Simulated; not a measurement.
# Nd2Se5Yb2, PBE: a self-consistent calculation at fixed positions

Program: an electronic-structure code (development build), plane waves with its own PAW datasets. The cell is a crystal's, with a point defect. It was generated, and needn't be a real material.

## Input

Lengths are in Å, energies in eV and positions fractional. Keys for the starting density, mixing and convergence are left out.

```yaml
crystal:
  lattice:
    - [3.975892, -0.012628, -0.010583]
    - [2.008302, -6.436468, -0.007974]
    - [0.02588, -0.004069, -9.91513]
  atoms:
    - { symbol: Nd, position: [0.754662, 0.5127, 0.738213] }
    - { symbol: Nd, position: [0.240485, 0.520112, 0.252132] }
    - { symbol: Se, position: [0.108228, 0.808644, 0.75786] }
    - { symbol: Se, position: [0.939796, 0.157346, 0.238757] }
    - { symbol: Yb, position: [0.052705, 0.979993, 0.005164] }
    - { symbol: Yb, position: [0.997795, 0.001747, 0.496729] }
    - { symbol: Se, position: [0.393418, 0.284484, 0.931268] }
    - { symbol: Se, position: [0.642794, 0.712122, 0.440517] }
    - { symbol: Se, position: [0.638109, 0.732721, 0.067031] }
kpoints:
  mp_grid: { grid: [5, 3, 2], shift: [0.0, 0.5, 0.0] }
magnetization:
  spin_polarized: false
scf:
  occupations: { method: methfessel_paxton, width: 0.0337 }
  lower_state_search: "off"
hamiltonian:
  pseudopotentials: { kind: paw }
  xc: pbe
basis:
  ecutwfc: 420
```

## Result

- Free energy: -69606.9059 eV per cell, -7734.1007 eV per atom (its zero depends on the PAW datasets)
- Energy extrapolated to zero smearing: -69606.9046 eV per cell
- Valence electrons: 156
- k-points at the start of the run: 16
- Spin: not polarised

Electrons near each atom are the smooth valence density's integral over a sphere (radii in Å: Nd 1.40, Se 1.40, Yb 1.40). The spheres may overlap, only waves up to 11 Å⁻¹ are summed, and the values aren't ionic charges.

| Atom | Electrons |
|---|---|
| Nd 1 | 11.51 |
| Nd 2 | 11.45 |
| Se 3 | 15.23 |
| Se 4 | 15.14 |
| Yb 5 | 22.28 |
| Yb 6 | 22.06 |
| Se 7 | 15.02 |
| Se 8 | 15.14 |
| Se 9 | 15.21 |

Long-wave Fourier components of the smooth valence density, as its integral over the cell times exp(-iG·r), in electrons:

| h k l | d, Å | Re | Im |
|---|---|---|---|
| 0 0 1 | 9.915 | 14.6 | -6.73 |
| 0 1 0 | 6.430 | 25.5 | 20.8 |
| 0 1 1 | 5.397 | -7.37 | -13.2 |
| 0 1 -1 | 5.393 | 8.41 | -6.74 |
| 0 0 2 | 4.957 | 21.2 | 7.37 |
| 0 1 2 | 3.928 | 46.1 | 5.54 |
| 0 1 -2 | 3.925 | 29.8 | 11.5 |
| 1 1 0 | 3.805 | 35.6 | -12.3 |
| 1 0 0 | 3.792 | 32.3 | 2.54 |
| 1 1 1 | 3.559 | -13.8 | 9.46 |
| 1 0 1 | 3.547 | -1.89 | -14.8 |
| 1 1 -1 | 3.546 | 4.50 | 5.15 |
| 1 0 -1 | 3.536 | -15.1 | -12.7 |
| 0 0 3 | 3.305 | -0.67 | -13.2 |

This state isn't known to be the ground state.
